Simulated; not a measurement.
# Ni6Fe8, PBE: a self-consistent calculation at fixed positions

Program: an electronic-structure code (development build), plane waves with its own PAW datasets. The cell is a known structure type with other elements put in, then strained and with its atoms displaced. It was generated, and needn't be a real material.

## Input

Lengths are in Å, energies in eV and positions fractional. Keys for the starting density, mixing and convergence are left out.

```yaml
crystal:
  lattice:
    - [0.068919, 2.978803, 0.012465]
    - [6.0942, -1.349999, 0.021526]
    - [1.468375, 0.000895, -7.936834]
  atoms:
    - { symbol: Ni, position: [0.073167, 0.129569, 0.740034] }
    - { symbol: Ni, position: [0.937227, 0.856552, 0.259664] }
    - { symbol: Fe, position: [0.988259, 0.996211, 0.992253] }
    - { symbol: Ni, position: [0.832132, 0.648026, 0.654598] }
    - { symbol: Ni, position: [0.194392, 0.359374, 0.339065] }
    - { symbol: Fe, position: [0.986849, 0.998473, 0.509137] }
    - { symbol: Fe, position: [0.470153, 0.863602, 0.738264] }
    - { symbol: Fe, position: [0.546757, 0.126555, 0.26747] }
    - { symbol: Fe, position: [0.232504, 0.447373, 0.826476] }
    - { symbol: Fe, position: [0.770657, 0.54426, 0.179653] }
    - { symbol: Ni, position: [0.370559, 0.723961, 0.981953] }
    - { symbol: Ni, position: [0.653534, 0.290187, 0.008871] }
    - { symbol: Fe, position: [0.622493, 0.308766, 0.560644] }
    - { symbol: Fe, position: [0.332512, 0.687858, 0.447874] }
kpoints:
  mp_grid: { grid: [6, 3, 3], shift: [0.5, 0.0, 0.0] }
magnetization:
  spin_polarized: false
scf:
  occupations: { method: fermi_dirac }
  lower_state_search: "off"
hamiltonian:
  pseudopotentials: { kind: paw }
  xc: pbe
basis:
  ecutwfc: 420
```

## Result

- Free energy: -70868.9071 eV per cell, -5062.0648 eV per atom (its zero depends on the PAW datasets)
- Energy extrapolated to zero smearing: -70868.3870 eV per cell
- Valence electrons: 236
- k-points at the start of the run: 27
- Spin: not polarised

Electrons near each atom are the smooth valence density's integral over a sphere (radii in Å: Ni 1.38, Fe 1.40). The spheres may overlap, only waves up to 11 Å⁻¹ are summed, and the values aren't ionic charges.

| Atom | Electrons |
|---|---|
| Ni 1 | 18.88 |
| Ni 2 | 18.61 |
| Fe 3 | 16.48 |
| Ni 4 | 18.82 |
| Ni 5 | 18.72 |
| Fe 6 | 16.60 |
| Fe 7 | 16.99 |
| Fe 8 | 16.58 |
| Fe 9 | 16.47 |
| Fe 10 | 16.53 |
| Ni 11 | 18.45 |
| Ni 12 | 18.31 |
| Fe 13 | 16.29 |
| Fe 14 | 16.35 |

Long-wave Fourier components of the smooth valence density, as its integral over the cell times exp(-iG·r), in electrons:

| h k l | d, Å | Re | Im |
|---|---|---|---|
| 0 0 1 | 7.943 | -4.40 | 2.77 |
| 0 1 0 | 6.027 | 4.66 | 1.98 |
| 0 1 1 | 5.273 | -4.62 | 2.29 |
| 0 1 -1 | 4.437 | 2.56 | -3.32 |
| 0 0 2 | 3.972 | -8.04 | 1.43 |
| 0 1 2 | 3.625 | 5.68 | 0.30 |
| 0 1 -2 | 3.075 | -9.49 | 0.64 |
| 0 2 0 | 3.013 | -12.0 | 3.49 |
| 0 2 1 | 2.999 | 13.0 | 3.54 |
| 1 0 0 | 2.921 | 8.35 | 0.50 |
| 1 -1 0 | 2.859 | 16.1 | -0.74 |
| 1 0 1 | 2.774 | 2.98 | 2.74 |
| 1 -1 -1 | 2.734 | 7.28 | 0.18 |
| 1 0 -1 | 2.711 | -19.3 | 2.65 |

This state isn't known to be the ground state.
